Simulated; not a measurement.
# F6PdZn, PBEsol: a self-consistent calculation at fixed positions

Program: an electronic-structure code (development build), plane waves with its own PAW datasets. The cell matches entry 1537400 of the Crystallography Open Database, at 1.018 times its volume per atom.

## Input

Lengths are in Å, energies in eV and positions fractional. Keys for the starting density, mixing and convergence are left out.

```yaml
crystal:
  lattice:
    - [2.489424, 4.311803, 0.0]
    - [-2.489424, 4.311803, 0.0]
    - [0.0, -2.874535, 4.589924]
  atoms:
    - { symbol: F, position: [0.244, 0.624, 0.775] }
    - { symbol: F, position: [0.907, 0.244, 0.775] }
    - { symbol: F, position: [0.624, 0.907, 0.775] }
    - { symbol: F, position: [0.756, 0.376, 0.225] }
    - { symbol: F, position: [0.093, 0.756, 0.225] }
    - { symbol: F, position: [0.376, 0.093, 0.225] }
    - { symbol: Pd, position: [0.0, 0.0, 0.0] }
    - { symbol: Zn, position: [0.5, 0.5, 0.5] }
kpoints:
  mp_grid: { grid: [5, 5, 4], shift: [0.0, 0.0, 0.5] }
magnetization:
  spin_polarized: false
scf:
  occupations: { method: fermi_dirac }
  lower_state_search: "off"
hamiltonian:
  pseudopotentials: { kind: paw }
  xc: pbesol
total_charge: -1
basis:
  ecutwfc: 420
```

## Result

- Free energy: -14980.0447 eV per cell, -1872.5056 eV per atom (its zero depends on the PAW datasets)
- Energy extrapolated to zero smearing: -14979.9859 eV per cell
- Valence electrons: 73
- k-points at the start of the run: 50
- Spin: not polarised

Electrons near each atom are the smooth valence density's integral over a sphere (radii in Å: F 0.96, Pd 1.40, Zn 1.40). The spheres may overlap, only waves up to 11 Å⁻¹ are summed, and the values aren't ionic charges.

| Atom | Electrons |
|---|---|
| F 1 | 6.78 |
| F 2 | 6.78 |
| F 3 | 6.78 |
| F 4 | 6.78 |
| F 5 | 6.78 |
| F 6 | 6.78 |
| Pd 7 | 18.96 |
| Zn 8 | 11.39 |

Long-wave Fourier components of the smooth valence density, as its integral over the cell times exp(-iG·r), in electrons:

| h k l | d, Å | Re | Im |
|---|---|---|---|
| 0 0 1 | 4.590 | 10.5 | 0.00 |
| 0 1 0 | 4.115 | 6.21 | 0.00 |
| 1 0 0 | 4.115 | 6.21 | 0.00 |
| 1 1 -1 | 4.115 | 6.21 | 0.00 |
| 0 1 -1 | 3.654 | 25.3 | 0.00 |
| 1 0 -1 | 3.654 | 25.3 | 0.00 |
| 1 1 0 | 3.654 | 25.3 | 0.00 |
| 0 1 1 | 2.690 | 16.0 | 0.00 |
| 1 0 1 | 2.690 | 16.0 | 0.00 |
| 1 1 -2 | 2.690 | 16.0 | 0.00 |
| 1 2 -1 | 2.489 | 3.19 | 0.00 |
| 1 -1 0 | 2.489 | 3.19 | 0.00 |
| 2 1 -1 | 2.489 | 3.19 | 0.00 |
| 0 1 -2 | 2.321 | 1.09 | 0.00 |

This state isn't known to be the ground state.
